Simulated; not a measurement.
# AuC2N2Se2, r2SCAN: a self-consistent calculation at fixed positions

Program: an electronic-structure code (development build), plane waves with its own PAW datasets. The cell is a known structure type with other elements put in, then strained and with its atoms displaced. It was generated, and needn't be a real material.

## Input

Lengths are in Å, energies in eV and positions fractional. Keys for the starting density, mixing and convergence are left out.

```yaml
crystal:
  lattice:
    - [4.075002, -0.047171, -0.046544]
    - [1.665475, 5.436374, -0.050584]
    - [0.458467, 1.120804, 6.254357]
  atoms:
    - { symbol: Au, position: [0.002685, 0.01137, 0.014298] }
    - { symbol: C, position: [0.212397, 0.528849, 0.776665] }
    - { symbol: C, position: [0.751937, 0.481729, 0.216205] }
    - { symbol: "N", position: [0.93737, 0.275076, 0.138951] }
    - { symbol: "N", position: [0.147867, 0.720047, 0.858819] }
    - { symbol: Se, position: [0.328611, 0.232801, 0.723045] }
    - { symbol: Se, position: [0.653148, 0.819771, 0.278661] }
kpoints:
  mp_grid: { grid: [5, 4, 3], shift: [0.5, 0.0, 0.5] }
magnetization:
  spin_polarized: false
scf:
  occupations: { method: methfessel_paxton, width: 0.0734 }
  lower_state_search: "off"
hamiltonian:
  pseudopotentials: { kind: paw }
  xc: r2scan
basis:
  ecutwfc: 500
```

## Result

- Free energy: -25385.9623 eV per cell, -3626.5660 eV per atom (its zero depends on the PAW datasets)
- Energy extrapolated to zero smearing: -25385.9616 eV per cell
- Valence electrons: 69
- k-points at the start of the run: 31
- Spin: not polarised

Electrons near each atom are the smooth valence density's integral over a sphere (radii in Å: Au 1.40, C 1.06, N 1.02, Se 1.40). The spheres may overlap, only waves up to 11 Å⁻¹ are summed, and the values aren't ionic charges.

| Atom | Electrons |
|---|---|
| Au 1 | 18.49 |
| C 2 | 4.57 |
| C 3 | 3.90 |
| N 4 | 5.25 |
| N 5 | 5.24 |
| Se 6 | 15.44 |
| Se 7 | 15.07 |

Long-wave Fourier components of the smooth valence density, as its integral over the cell times exp(-iG·r), in electrons:

| h k l | d, Å | Re | Im |
|---|---|---|---|
| 0 0 1 | 6.266 | 18.7 | -1.37 |
| 0 1 0 | 5.375 | 15.3 | -2.19 |
| 0 1 1 | 4.476 | 29.0 | -6.55 |
| 1 0 0 | 3.910 | 7.66 | -2.62 |
| 0 1 -1 | 3.773 | -5.64 | 4.23 |
| 1 1 0 | 3.683 | -6.13 | 0.49 |
| 1 1 1 | 3.364 | 2.65 | -1.76 |
| 1 0 1 | 3.330 | 45.2 | -1.41 |
| 1 0 -1 | 3.305 | -8.96 | -0.61 |
| 0 0 2 | 3.133 | -14.5 | -2.12 |
| 1 1 -1 | 3.014 | 31.8 | -2.33 |
| 0 1 2 | 2.934 | -3.56 | -0.90 |
| 1 -1 0 | 2.814 | 19.2 | 4.89 |
| 0 2 0 | 2.687 | -8.11 | 3.70 |

This state isn't known to be the ground state.
